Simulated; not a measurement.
# Ag4Cd4, a composed functional: a self-consistent calculation at fixed positions

Program: an electronic-structure code (development build), plane waves with its own PAW datasets. The cell is a known structure type with other elements put in, at an estimated volume, with no exact symmetry. It was generated, and needn't be a real material.

## Input

Lengths are in Å, energies in eV and positions fractional. Keys for the starting density, mixing and convergence are left out.

```yaml
crystal:
  lattice:
    - [3.13864765, 0.05823892, -3.28520336]
    - [0.07543009, 6.56973514, -0.04104676]
    - [3.32891766, 0.01719216, 3.47547337]
  atoms:
    - { symbol: Ag, position: [0.000814, 0.007347, 0.002444] }
    - { symbol: Ag, position: [0.993825, 0.496956, 0.017291] }
    - { symbol: Ag, position: [0.490195, 0.003891, 0.507115] }
    - { symbol: Ag, position: [0.496378, 0.482163, 0.510021] }
    - { symbol: Cd, position: [0.000474, 0.258734, 0.50101] }
    - { symbol: Cd, position: [0.996463, 0.750519, 0.51772] }
    - { symbol: Cd, position: [0.485812, 0.247993, 0.993049] }
    - { symbol: Cd, position: [0.486072, 0.763995, 0.988308] }
kpoints:
  mp_grid: { grid: [4, 3, 4], shift: [0.0, 0.0, 0.5] }
magnetization:
  spin_polarized: false
scf:
  occupations: { method: fermi_dirac }
  lower_state_search: "off"
hamiltonian:
  pseudopotentials: { kind: paw }
  xc: { exchange: { rpw86: 0.59, pbe: 0.41 }, correlation: pbe }
basis:
  ecutwfc: 420
```

## Result

- Free energy: -63599.4209 eV per cell, -7949.9276 eV per atom (its zero depends on the PAW datasets)
- Energy extrapolated to zero smearing: -63599.3772 eV per cell
- Valence electrons: 156
- k-points at the start of the run: 24
- Spin: not polarised

Electrons near each atom are the smooth valence density's integral over a sphere (radii in Å: Ag 1.40, Cd 1.40). The spheres may overlap, only waves up to 11 Å⁻¹ are summed, and the values aren't ionic charges.

| Atom | Electrons |
|---|---|
| Ag 1 | 18.17 |
| Ag 2 | 18.14 |
| Ag 3 | 18.16 |
| Ag 4 | 18.16 |
| Cd 5 | 18.89 |
| Cd 6 | 18.82 |
| Cd 7 | 18.88 |
| Cd 8 | 18.84 |

Long-wave Fourier components of the smooth valence density, as its integral over the cell times exp(-iG·r), in electrons:

| h k l | d, Å | Re | Im |
|---|---|---|---|
| 0 1 0 | 6.568 | 0.97 | -3.52 |
| 0 0 1 | 4.808 | -0.01 | 3.69 |
| 1 0 0 | 4.538 | 0.15 | -3.39 |
| 0 1 1 | 3.895 | 0.32 | 2.25 |
| 0 1 -1 | 3.865 | 4.32 | -0.19 |
| 1 1 0 | 3.779 | -2.86 | -0.23 |
| 1 -1 0 | 3.690 | -1.90 | -2.42 |
| 1 0 -1 | 3.376 | -3.39 | 1.93 |
| 0 2 0 | 3.284 | -3.37 | 5.41 |
| 1 0 1 | 3.229 | -2.96 | -4.27 |
| 1 1 -1 | 3.019 | 1.04 | -3.92 |
| 1 -1 -1 | 2.986 | -2.00 | 0.91 |
| 1 1 1 | 2.925 | -1.30 | -1.25 |
| 1 -1 1 | 2.871 | 0.24 | 3.42 |

This state isn't known to be the ground state.
